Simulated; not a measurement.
# Er4Ge4Te4, r2SCAN: a self-consistent calculation at fixed positions

Program: an electronic-structure code (development build), plane waves with its own PAW datasets. The cell is a known structure type with other elements put in, at an estimated volume. It was generated, and needn't be a real material.

## Input

Lengths are in Å, energies in eV and positions fractional. Keys for the starting density, mixing and convergence are left out.

```yaml
crystal:
  lattice:
    - [7.409716, 0.0, 0.0]
    - [0.0, 3.987306, 0.0]
    - [0.0, 0.0, 9.705318]
  atoms:
    - { symbol: Er, position: [0.23099, 0.25, 0.34094] }
    - { symbol: Er, position: [0.26901, 0.75, 0.84094] }
    - { symbol: Er, position: [0.73099, 0.25, 0.15906] }
    - { symbol: Er, position: [0.76901, 0.75, 0.65906] }
    - { symbol: Ge, position: [0.09734, 0.25, 0.03964] }
    - { symbol: Ge, position: [0.40266, 0.75, 0.53964] }
    - { symbol: Ge, position: [0.59734, 0.25, 0.46036] }
    - { symbol: Ge, position: [0.90266, 0.75, 0.96036] }
    - { symbol: Te, position: [0.08404, 0.25, 0.64834] }
    - { symbol: Te, position: [0.41596, 0.75, 0.14834] }
    - { symbol: Te, position: [0.58404, 0.25, 0.85166] }
    - { symbol: Te, position: [0.91596, 0.75, 0.35166] }
kpoints:
  mp_grid: { grid: [3, 5, 2], shift: [0.0, 0.5, 0.0] }
magnetization:
  spin_polarized: false
scf:
  occupations: { method: fermi_dirac, width: 0.0135 }
  lower_state_search: standard
hamiltonian:
  pseudopotentials: { kind: paw }
  xc: r2scan
basis:
  ecutwfc: 500
```

## Result

- Free energy: -93586.8966 eV per cell, -7798.9080 eV per atom (its zero depends on the PAW datasets)
- Energy extrapolated to zero smearing: -93586.8593 eV per cell
- Valence electrons: 208
- k-points at the start of the run: 12
- Spin: not polarised

Electrons near each atom are the smooth valence density's integral over a sphere (radii in Å: Er 1.40, Ge 1.40, Te 1.40). The spheres may overlap, only waves up to 11 Å⁻¹ are summed, and the values aren't ionic charges.

| Atom | Electrons |
|---|---|
| Er 1 | 20.01 |
| Er 2 | 20.01 |
| Er 3 | 20.01 |
| Er 4 | 20.01 |
| Ge 5 | 12.92 |
| Ge 6 | 12.92 |
| Ge 7 | 12.92 |
| Ge 8 | 12.92 |
| Te 9 | 14.25 |
| Te 10 | 14.25 |
| Te 11 | 14.25 |
| Te 12 | 14.25 |

Long-wave Fourier components of the smooth valence density, as its integral over the cell times exp(-iG·r), in electrons:

| h k l | d, Å | Re | Im |
|---|---|---|---|
| 1 0 1 | 5.889 | 6.57 | 0.00 |
| 1 0 -1 | 5.889 | 6.57 | 0.00 |
| 0 0 2 | 4.853 | -3.30 | 0.00 |
| 1 0 2 | 4.060 | 26.8 | 0.00 |
| 1 0 -2 | 4.060 | -26.8 | 0.00 |
| 2 0 0 | 3.705 | -26.9 | 0.00 |
| 0 1 1 | 3.688 | -30.0 | 0.00 |
| 0 1 -1 | 3.688 | 30.0 | 0.00 |
| 2 0 1 | 3.461 | 7.49 | 0.00 |
| 2 0 -1 | 3.461 | -7.49 | 0.00 |
| 1 1 1 | 3.302 | 22.5 | 0.00 |
| 1 1 -1 | 3.302 | 22.5 | 0.00 |
| 1 -1 1 | 3.302 | -22.5 | 0.00 |
| 1 -1 -1 | 3.302 | -22.5 | 0.00 |

This state isn't known to be the ground state.
